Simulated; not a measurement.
# Sb2Te2H2, a composed functional: a self-consistent calculation at fixed positions

Program: an electronic-structure code (development build), plane waves with its own PAW datasets. The cell is a known structure type with other elements put in, then strained and with its atoms displaced. It was generated, and needn't be a real material.

## Input

Lengths are in Å, energies in eV and positions fractional. Keys for the starting density, mixing and convergence are left out.

```yaml
crystal:
  lattice:
    - [3.83642, 0.000478, -0.011492]
    - [0.000478, 3.881361, 0.02227]
    - [-0.024102, 0.046707, 8.082155]
  atoms:
    - { symbol: Sb, position: [0.020949, 0.002057, 0.013155] }
    - { symbol: Sb, position: [0.514401, 0.483019, 0.001269] }
    - { symbol: Te, position: [0.99778, 0.496198, 0.623555] }
    - { symbol: Te, position: [0.497918, 0.000104, 0.367066] }
    - { symbol: H, position: [0.013962, 0.493813, 0.246118] }
    - { symbol: H, position: [0.504925, 0.973864, 0.725431] }
kpoints:
  mp_grid: { grid: [5, 5, 3], shift: [0.5, 0.5, 0.0] }
magnetization:
  spin_polarized: false
scf:
  occupations: { method: fermi_dirac, width: 0.0139 }
  lower_state_search: "off"
hamiltonian:
  pseudopotentials: { kind: paw }
  xc: { exchange: r2scan, correlation: pbesol }
basis:
  ecutwfc: 500
```

## Result

- Free energy: -27050.6952 eV per cell, -4508.4492 eV per atom (its zero depends on the PAW datasets)
- Energy extrapolated to zero smearing: -27050.6930 eV per cell
- Valence electrons: 64
- k-points at the start of the run: 38
- Spin: not polarised

Electrons near each atom are the smooth valence density's integral over a sphere (radii in Å: Sb 1.40, Te 1.40, H 0.66). The spheres may overlap, only waves up to 11 Å⁻¹ are summed, and the values aren't ionic charges.

| Atom | Electrons |
|---|---|
| Sb 1 | 13.22 |
| Sb 2 | 13.22 |
| Te 3 | 13.84 |
| Te 4 | 13.86 |
| H 5 | 0.53 |
| H 6 | 0.50 |

Long-wave Fourier components of the smooth valence density, as its integral over the cell times exp(-iG·r), in electrons:

| h k l | d, Å | Re | Im |
|---|---|---|---|
| 0 0 1 | 8.082 | 6.87 | -1.84 |
| 0 0 2 | 4.041 | 18.9 | -2.27 |
| 0 1 0 | 3.881 | 0.04 | -1.43 |
| 1 0 0 | 3.836 | -0.04 | -0.46 |
| 0 1 1 | 3.514 | 0.34 | -15.5 |
| 0 1 -1 | 3.483 | 0.33 | 13.4 |
| 1 0 -1 | 3.474 | 0.00 | -13.3 |
| 1 0 1 | 3.458 | -0.78 | 12.4 |
| 0 1 2 | 2.815 | -1.27 | 15.0 |
| 1 0 -2 | 2.791 | 0.78 | 18.2 |
| 0 1 -2 | 2.783 | -0.84 | -17.0 |
| 1 0 2 | 2.774 | 0.91 | -18.6 |
| 1 1 0 | 2.729 | -2.17 | -1.53 |
| 1 -1 0 | 2.728 | -2.31 | -2.40 |

This state isn't known to be the ground state.
